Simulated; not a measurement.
# Li2CaF8Hf, PBE: a self-consistent calculation at fixed positions

Program: an electronic-structure code (development build), plane waves with its own PAW datasets. The cell is strained, with displaced atoms. It was generated, and needn't be a real material.

## Input

Lengths are in Å, energies in eV and positions fractional. Keys for the starting density, mixing and convergence are left out.

```yaml
crystal:
  lattice:
    - [-0.142954, 5.172399, -0.05906]
    - [5.221974, -0.142954, -0.013005]
    - [2.552913, 2.575588, -5.425219]
  atoms:
    - { symbol: Li, position: [0.500835, 0.482544, 0.048706] }
    - { symbol: Ca, position: [0.061576, 0.992063, 0.977153] }
    - { symbol: F, position: [0.563708, 0.729105, 0.204906] }
    - { symbol: F, position: [0.286931, 0.738338, 0.826522] }
    - { symbol: F, position: [0.259189, 0.146801, 0.16069] }
    - { symbol: F, position: [0.850242, 0.504266, 0.819464] }
    - { symbol: F, position: [0.959437, 0.604046, 0.376513] }
    - { symbol: F, position: [0.302433, 0.33843, 0.681518] }
    - { symbol: F, position: [0.65207, 0.01451, 0.389107] }
    - { symbol: F, position: [0.941283, 0.001766, 0.654628] }
    - { symbol: Hf, position: [0.244816, 0.769149, 0.475435] }
    - { symbol: Li, position: [0.77158, 0.210667, 0.530039] }
kpoints:
  mp_grid: { grid: [4, 4, 4], shift: [0.0, 0.5, 0.5] }
magnetization:
  spin_polarized: false
scf:
  occupations: { method: fermi_dirac }
  lower_state_search: "off"
hamiltonian:
  pseudopotentials: { kind: paw }
  xc: pbe
basis:
  ecutwfc: 420
```

## Result

- Free energy: -24432.7494 eV per cell, -2036.0624 eV per atom (its zero depends on the PAW datasets)
- Energy extrapolated to zero smearing: -24432.7494 eV per cell
- Valence electrons: 98
- k-points at the start of the run: 32
- Spin: not polarised

Electrons near each atom are the smooth valence density's integral over a sphere (radii in Å: Li 1.40, Ca 1.40, F 0.96, Hf 1.40). The spheres may overlap, only waves up to 11 Å⁻¹ are summed, and the values aren't ionic charges.

| Atom | Electrons |
|---|---|
| Li 1 | 3.73 |
| Ca 2 | 8.90 |
| F 3 | 6.78 |
| F 4 | 6.73 |
| F 5 | 6.75 |
| F 6 | 6.73 |
| F 7 | 6.74 |
| F 8 | 6.77 |
| F 9 | 6.73 |
| F 10 | 6.76 |
| Hf 11 | 23.94 |
| Li 12 | 4.53 |

Long-wave Fourier components of the smooth valence density, as its integral over the cell times exp(-iG·r), in electrons:

| h k l | d, Å | Re | Im |
|---|---|---|---|
| 0 0 1 | 5.388 | -19.1 | 0.13 |
| 0 1 1 | 4.706 | 4.32 | -22.1 |
| 1 0 1 | 4.700 | 1.35 | 19.4 |
| 0 1 0 | 4.684 | 8.75 | 24.6 |
| 1 0 0 | 4.617 | 8.12 | -23.4 |
| 1 -1 0 | 3.776 | -10.8 | -3.68 |
| 1 1 1 | 3.573 | -14.0 | -2.70 |
| 1 -1 1 | 3.110 | 26.0 | -1.68 |
| 1 -1 -1 | 3.074 | 24.2 | -6.96 |
| 1 1 2 | 3.006 | 24.7 | 5.55 |
| 1 0 2 | 2.981 | 1.94 | -6.60 |
| 0 1 2 | 2.967 | -8.18 | 5.70 |
| 1 1 0 | 2.951 | 15.9 | -3.49 |
| 0 1 -1 | 2.950 | -8.32 | -8.19 |

This state isn't known to be the ground state.
